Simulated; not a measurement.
# HgI, a composed functional: a self-consistent calculation at fixed positions

Program: an electronic-structure code (development build), plane waves with its own PAW datasets. The cell is a known structure type with other elements put in, at an estimated volume. It was generated, and needn't be a real material.

## Input

Lengths are in Å, energies in eV and positions fractional. Keys for the starting density, mixing and convergence are left out.

```yaml
crystal:
  lattice:
    - [4.10199, 0.0, 0.0]
    - [0.0, 4.10199, 0.0]
    - [0.0, 0.0, 4.10199]
  atoms:
    - { symbol: Hg, position: [0.0, 0.0, 0.0] }
    - { symbol: I, position: [0.5, 0.5, 0.5] }
kpoints:
  mp_grid: { grid: [5, 5, 5], shift: [0.0, 0.0, 0.0] }
magnetization:
  spin_polarized: false
scf:
  occupations: { method: fermi_dirac }
  lower_state_search: "off"
hamiltonian:
  pseudopotentials: { kind: paw }
  xc: { exchange: r2scan, correlation: pbesol }
basis:
  ecutwfc: 500
```

## Result

- Free energy: -21379.7176 eV per cell, -10689.8588 eV per atom (its zero depends on the PAW datasets)
- Energy extrapolated to zero smearing: -21379.6994 eV per cell
- Valence electrons: 37
- k-points at the start of the run: 10
- Spin: not polarised

Electrons near each atom are the smooth valence density's integral over a sphere (radii in Å: Hg 1.40, I 1.40). The spheres may overlap, only waves up to 11 Å⁻¹ are summed, and the values aren't ionic charges.

| Atom | Electrons |
|---|---|
| Hg 1 | 18.37 |
| I 2 | 14.99 |

Long-wave Fourier components of the smooth valence density, as its integral over the cell times exp(-iG·r), in electrons:

| h k l | d, Å | Re | Im |
|---|---|---|---|
| 0 0 1 | 4.102 | 2.71 | 0.00 |
| 0 1 0 | 4.102 | 2.71 | 0.00 |
| 1 0 0 | 4.102 | 2.71 | 0.00 |
| 0 1 1 | 2.901 | 22.0 | 0.00 |
| 0 1 -1 | 2.901 | 22.0 | 0.00 |
| 1 0 1 | 2.901 | 22.0 | 0.00 |
| 1 0 -1 | 2.901 | 22.0 | 0.00 |
| 1 1 0 | 2.901 | 22.0 | 0.00 |
| 1 -1 0 | 2.901 | 22.0 | 0.00 |
| 1 1 1 | 2.368 | 1.99 | 0.00 |
| 1 1 -1 | 2.368 | 1.99 | 0.00 |
| 1 -1 1 | 2.368 | 1.99 | 0.00 |
| 1 -1 -1 | 2.368 | 1.99 | 0.00 |
| 0 0 2 | 2.051 | 14.8 | 0.00 |

This state isn't known to be the ground state.
